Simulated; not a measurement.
# VIn4Ti2, a composed functional: a self-consistent calculation at fixed positions

Program: an electronic-structure code (development build), plane waves with its own PAW datasets. The cell is a known structure type with other elements put in, at an estimated volume. It was generated, and needn't be a real material.

## Input

Lengths are in Å, energies in eV and positions fractional. Keys for the starting density, mixing and convergence are left out.

```yaml
crystal:
  lattice:
    - [-3.515568, 3.515568, 2.872374]
    - [3.515568, -3.515568, 2.872374]
    - [3.515568, 3.515568, -2.872374]
  atoms:
    - { symbol: V, position: [0.0, 0.0, 0.0] }
    - { symbol: In, position: [0.303, 0.303, 0.606] }
    - { symbol: In, position: [0.303, 0.697, 0.0] }
    - { symbol: In, position: [0.697, 0.697, 0.394] }
    - { symbol: In, position: [0.697, 0.303, 0.0] }
    - { symbol: Ti, position: [0.75, 0.25, 0.5] }
    - { symbol: Ti, position: [0.25, 0.75, 0.5] }
kpoints:
  mp_grid: { grid: [2, 2, 2], shift: [0, 0, 0] }
magnetization:
  spin_polarized: false
scf:
  occupations: { method: fermi_dirac }
hamiltonian:
  pseudopotentials: { kind: paw }
  xc:
    exchange: pbe
    correlation: pbe
    exx: { coeff: 0.243, omega: 0.185 }
basis:
  ecutwfc: 420
```

## Result

The hybrid ran on the mesh above. Its free energy and density were then corrected to a 4×4×4 mesh, by adding the change that a PBE run showed between the two meshes.

- Free energy: -30314.1266 eV per cell, -4330.5895 eV per atom (its zero depends on the PAW datasets)
- Valence electrons: 89
- k-points at the start of the run: 4
- Spin: not polarised

Electrons near each atom are the smooth valence density's integral over a sphere (radii in Å: V 1.40, In 1.40, Ti 1.40). The spheres may overlap, only waves up to 11 Å⁻¹ are summed, and the values aren't ionic charges.

| Atom | Electrons |
|---|---|
| V 1 | 11.58 |
| In 2 | 11.67 |
| In 3 | 11.67 |
| In 4 | 11.67 |
| In 5 | 11.67 |
| Ti 6 | 10.78 |
| Ti 7 | 10.78 |

Long-wave Fourier components of the smooth valence density, as its integral over the cell times exp(-iG·r), in electrons:

| h k l | d, Å | Re | Im |
|---|---|---|---|
| 0 0 1 | 4.972 | -4.30 | 0.00 |
| 1 -1 0 | 4.972 | -4.30 | 0.00 |
| 0 1 0 | 4.449 | -2.55 | 0.00 |
| 0 1 -1 | 4.449 | -2.55 | 0.00 |
| 1 0 0 | 4.449 | -2.55 | 0.00 |
| 1 0 -1 | 4.449 | -2.55 | 0.00 |
| 1 -1 1 | 3.516 | -1.59 | 0.00 |
| 1 -1 -1 | 3.516 | -1.59 | 0.00 |
| 1 1 -1 | 2.872 | 23.4 | 0.00 |
| 0 1 1 | 2.758 | 14.9 | 0.00 |
| 0 1 -2 | 2.758 | 14.9 | 0.00 |
| 1 0 1 | 2.758 | 14.9 | 0.00 |
| 1 0 -2 | 2.758 | 14.9 | 0.00 |
| 1 -2 0 | 2.758 | 14.9 | 0.00 |

This state isn't known to be the ground state.
